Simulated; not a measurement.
# BiAgNa2Cl6, a composed functional: a self-consistent calculation at fixed positions

Program: an electronic-structure code (development build), plane waves with its own PAW datasets. The cell is a known structure type with other elements put in, at an estimated volume, with no exact symmetry. It was generated, and needn't be a real material.

## Input

Lengths are in Å, energies in eV and positions fractional. Keys for the starting density, mixing and convergence are left out.

```yaml
crystal:
  lattice:
    - [0.20396414, 5.14173285, 5.14545281]
    - [5.54645704, 0.15504039, 5.19437656]
    - [5.63461973, 5.27881929, 0.06687871]
  atoms:
    - { symbol: Bi, position: [0.013838, 0.977397, 0.027127] }
    - { symbol: Ag, position: [0.531402, 0.476348, 0.502621] }
    - { symbol: Na, position: [0.818508, 0.705969, 0.740054] }
    - { symbol: Na, position: [0.199474, 0.28508, 0.278842] }
    - { symbol: Cl, position: [0.795522, 0.709496, 0.278657] }
    - { symbol: Cl, position: [0.228583, 0.245167, 0.745916] }
    - { symbol: Cl, position: [0.242749, 0.780375, 0.741072] }
    - { symbol: Cl, position: [0.756515, 0.265068, 0.228076] }
    - { symbol: Cl, position: [0.739707, 0.247025, 0.759885] }
    - { symbol: Cl, position: [0.239107, 0.759336, 0.238271] }
kpoints:
  mp_grid: { grid: [3, 3, 3], shift: [0.5, 0.0, 0.0] }
magnetization:
  spin_polarized: false
scf:
  occupations: { method: fermi_dirac, width: 0.0162 }
  lower_state_search: "off"
hamiltonian:
  pseudopotentials: { kind: paw }
  xc: { exchange: rpbe, correlation: pbe }
basis:
  ecutwfc: 420
```

## Result

- Free energy: -29497.7138 eV per cell, -2949.7714 eV per atom (its zero depends on the PAW datasets)
- Energy extrapolated to zero smearing: -29497.7138 eV per cell
- Valence electrons: 94
- k-points at the start of the run: 14
- Spin: not polarised

Electrons near each atom are the smooth valence density's integral over a sphere (radii in Å: Bi 1.40, Ag 1.40, Na 1.40, Cl 1.28). The spheres may overlap, only waves up to 11 Å⁻¹ are summed, and the values aren't ionic charges.

| Atom | Electrons |
|---|---|
| Bi 1 | 12.93 |
| Ag 2 | 17.97 |
| Na 3 | 8.03 |
| Na 4 | 8.04 |
| Cl 5 | 6.31 |
| Cl 6 | 6.29 |
| Cl 7 | 6.22 |
| Cl 8 | 6.24 |
| Cl 9 | 6.29 |
| Cl 10 | 6.40 |

Long-wave Fourier components of the smooth valence density, as its integral over the cell times exp(-iG·r), in electrons:

| h k l | d, Å | Re | Im |
|---|---|---|---|
| 1 1 1 | 6.214 | -1.38 | -0.19 |
| 0 0 1 | 6.112 | -6.69 | -1.38 |
| 0 1 0 | 5.981 | -8.83 | -1.31 |
| 1 0 0 | 5.911 | 4.43 | 1.84 |
| 0 1 1 | 5.481 | 25.3 | 3.43 |
| 1 1 0 | 5.136 | 23.7 | -1.54 |
| 1 0 1 | 5.127 | 22.9 | -5.94 |
| 1 1 2 | 3.851 | 28.1 | -7.86 |
| 1 2 1 | 3.789 | 28.8 | 1.45 |
| 1 0 -1 | 3.708 | 26.9 | -0.32 |
| 1 -1 0 | 3.646 | 24.4 | -11.8 |
| 2 1 1 | 3.633 | 27.7 | -8.15 |
| 0 1 -1 | 3.624 | 28.0 | 2.64 |
| 1 2 2 | 3.338 | -8.96 | -1.36 |

This state isn't known to be the ground state.
